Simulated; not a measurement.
# NC3SeH9, PBE: a self-consistent calculation at fixed positions

Program: an electronic-structure code (development build), plane waves with its own PAW datasets. The system is an isolated atom, molecule or cluster in a periodic box.

## Input

Lengths are in Å, energies in eV and positions fractional. Keys for the starting density, mixing and convergence are left out.

```yaml
crystal:
  lattice:
    - [15.004144, 0.0, 0.0]
    - [0.0, 14.817238, 0.0]
    - [0.0, 0.0, 14.971297]
  atoms:
    - { symbol: "N", position: [0.451118997, 0.463167841, 0.50376094] }
    - { symbol: C, position: [0.418623842, 0.413408508, 0.42663546] }
    - { symbol: C, position: [0.501178067, 0.540743709, 0.465181245] }
    - { symbol: Se, position: [0.521731761, 0.633116652, 0.563139156] }
    - { symbol: C, position: [0.590235101, 0.50272366, 0.432187783] }
    - { symbol: H, position: [0.388091145, 0.490784063, 0.519114886] }
    - { symbol: H, position: [0.401033338, 0.454249942, 0.363107996] }
    - { symbol: H, position: [0.478560726, 0.372767541, 0.406059397] }
    - { symbol: H, position: [0.362313101, 0.366883348, 0.443321304] }
    - { symbol: H, position: [0.462912516, 0.578369527, 0.409535336] }
    - { symbol: H, position: [0.498455663, 0.567052048, 0.636892004] }
    - { symbol: H, position: [0.637686899, 0.559510616, 0.411919514] }
    - { symbol: H, position: [0.582824288, 0.45597747, 0.380675969] }
    - { symbol: H, position: [0.628610212, 0.470359894, 0.485039272] }
kpoints:
  mp_grid: { grid: [1, 1, 1], shift: [0.0, 0.0, 0.0] }
magnetization:
  spin_polarized: false
scf:
  occupations: { method: fixed }
  lower_state_search: "off"
hamiltonian:
  pseudopotentials: { kind: paw }
  xc: pbe
basis:
  ecutwfc: 420
```

## Result

- Free energy: -6749.2521 eV per cell, -482.0894 eV per atom (its zero depends on the PAW datasets)
- Valence electrons: 42
- k-points at the start of the run: 1
- Spin: not polarised

Electrons near each atom are the smooth valence density's integral over a sphere (radii in Å: N 1.02, C 1.06, Se 1.40, H 0.66). The spheres may overlap, only waves up to 11 Å⁻¹ are summed, and the values aren't ionic charges.

| Atom | Electrons |
|---|---|
| N 1 | 5.42 |
| C 2 | 4.61 |
| C 3 | 4.38 |
| Se 4 | 15.18 |
| C 5 | 4.64 |
| H 6 | 0.92 |
| H 7 | 0.81 |
| H 8 | 0.85 |
| H 9 | 0.84 |
| H 10 | 0.81 |
| H 11 | 0.66 |
| H 12 | 0.81 |
| H 13 | 0.94 |
| H 14 | 0.87 |

Long-wave Fourier components of the smooth valence density, as its integral over the cell times exp(-iG·r), in electrons:

| h k l | d, Å | Re | Im |
|---|---|---|---|
| 1 0 0 | 15.004 | -38.2 | 0.55 |
| 0 0 1 | 14.971 | -37.6 | -0.47 |
| 0 1 0 | 14.817 | -34.1 | 8.61 |
| 1 0 1 | 10.598 | 33.5 | -0.92 |
| 1 0 -1 | 10.598 | 35.0 | 0.02 |
| 1 1 0 | 10.543 | 27.2 | -9.30 |
| 1 -1 0 | 10.543 | 34.4 | 8.46 |
| 0 1 1 | 10.531 | 24.7 | -5.99 |
| 0 1 -1 | 10.531 | 36.6 | -9.65 |
| 1 1 1 | 8.620 | -18.5 | 7.60 |
| 1 1 -1 | 8.620 | -30.3 | 9.15 |
| 1 -1 1 | 8.620 | -36.2 | -8.85 |
| 1 -1 -1 | 8.620 | -25.6 | -6.61 |
| 2 0 0 | 7.502 | 28.5 | -0.87 |

This state isn't known to be the ground state.
